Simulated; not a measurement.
# Mn2S2O8, r2SCAN: a self-consistent calculation at fixed positions

Program: an electronic-structure code (development build), plane waves with its own PAW datasets. The cell is a known structure type with other elements put in, at an estimated volume. It was generated, and needn't be a real material.

## Input

Lengths are in Å, energies in eV and positions fractional. Keys for the starting density, mixing and convergence are left out.

```yaml
crystal:
  lattice:
    - [2.54306043, 3.87348013, 0.0]
    - [2.54306043, -3.87348013, 0.0]
    - [0.0, 0.0, -6.38562277]
  atoms:
    - { symbol: Mn, position: [0.0, 0.0, 0.0] }
    - { symbol: Mn, position: [0.0, 0.0, 0.5] }
    - { symbol: S, position: [0.37, 0.63, 0.75] }
    - { symbol: S, position: [0.63, 0.37, 0.25] }
    - { symbol: O, position: [0.25, 0.75, 0.94] }
    - { symbol: O, position: [0.75, 0.25, 0.44] }
    - { symbol: O, position: [0.75, 0.25, 0.06] }
    - { symbol: O, position: [0.25, 0.75, 0.56] }
    - { symbol: O, position: [0.72, 0.78, 0.75] }
    - { symbol: O, position: [0.28, 0.22, 0.25] }
    - { symbol: O, position: [0.78, 0.72, 0.25] }
    - { symbol: O, position: [0.22, 0.28, 0.75] }
kpoints:
  mp_grid: { grid: [4, 4, 3], shift: [0.0, 0.0, 0.0] }
magnetization:
  spin_polarized: false
scf:
  occupations: { method: fermi_dirac }
  lower_state_search: "off"
hamiltonian:
  pseudopotentials: { kind: paw }
  xc: r2scan
basis:
  ecutwfc: 500
```

## Result

- Free energy: -14160.5086 eV per cell, -1180.0424 eV per atom (its zero depends on the PAW datasets)
- Energy extrapolated to zero smearing: -14160.3070 eV per cell
- Valence electrons: 90
- k-points at the start of the run: 14
- Spin: not polarised

Electrons near each atom are the smooth valence density's integral over a sphere (radii in Å: Mn 1.40, S 1.32, O 0.95). The spheres may overlap, only waves up to 11 Å⁻¹ are summed, and the values aren't ionic charges.

| Atom | Electrons |
|---|---|
| Mn 1 | 14.87 |
| Mn 2 | 14.87 |
| S 3 | 9.53 |
| S 4 | 9.53 |
| O 5 | 5.93 |
| O 6 | 5.93 |
| O 7 | 5.93 |
| O 8 | 5.93 |
| O 9 | 5.99 |
| O 10 | 5.99 |
| O 11 | 5.99 |
| O 12 | 5.99 |

Long-wave Fourier components of the smooth valence density, as its integral over the cell times exp(-iG·r), in electrons:

| h k l | d, Å | Re | Im |
|---|---|---|---|
| 1 0 0 | 4.252 | 19.5 | 0.00 |
| 0 1 0 | 4.252 | 19.5 | 0.00 |
| 1 -1 0 | 3.873 | 21.2 | 0.00 |
| 0 1 1 | 3.539 | -11.3 | 0.00 |
| 0 1 -1 | 3.539 | 11.3 | 0.00 |
| 1 0 1 | 3.539 | 11.3 | 0.00 |
| 1 0 -1 | 3.539 | -11.3 | 0.00 |
| 1 -1 1 | 3.312 | -12.0 | 0.00 |
| 1 -1 -1 | 3.312 | 12.0 | 0.00 |
| 0 0 2 | 3.193 | 11.7 | 0.00 |
| 0 1 2 | 2.553 | 20.9 | 0.00 |
| 0 1 -2 | 2.553 | 20.9 | 0.00 |
| 1 0 2 | 2.553 | 20.9 | 0.00 |
| 1 0 -2 | 2.553 | 20.9 | 0.00 |

This state isn't known to be the ground state.
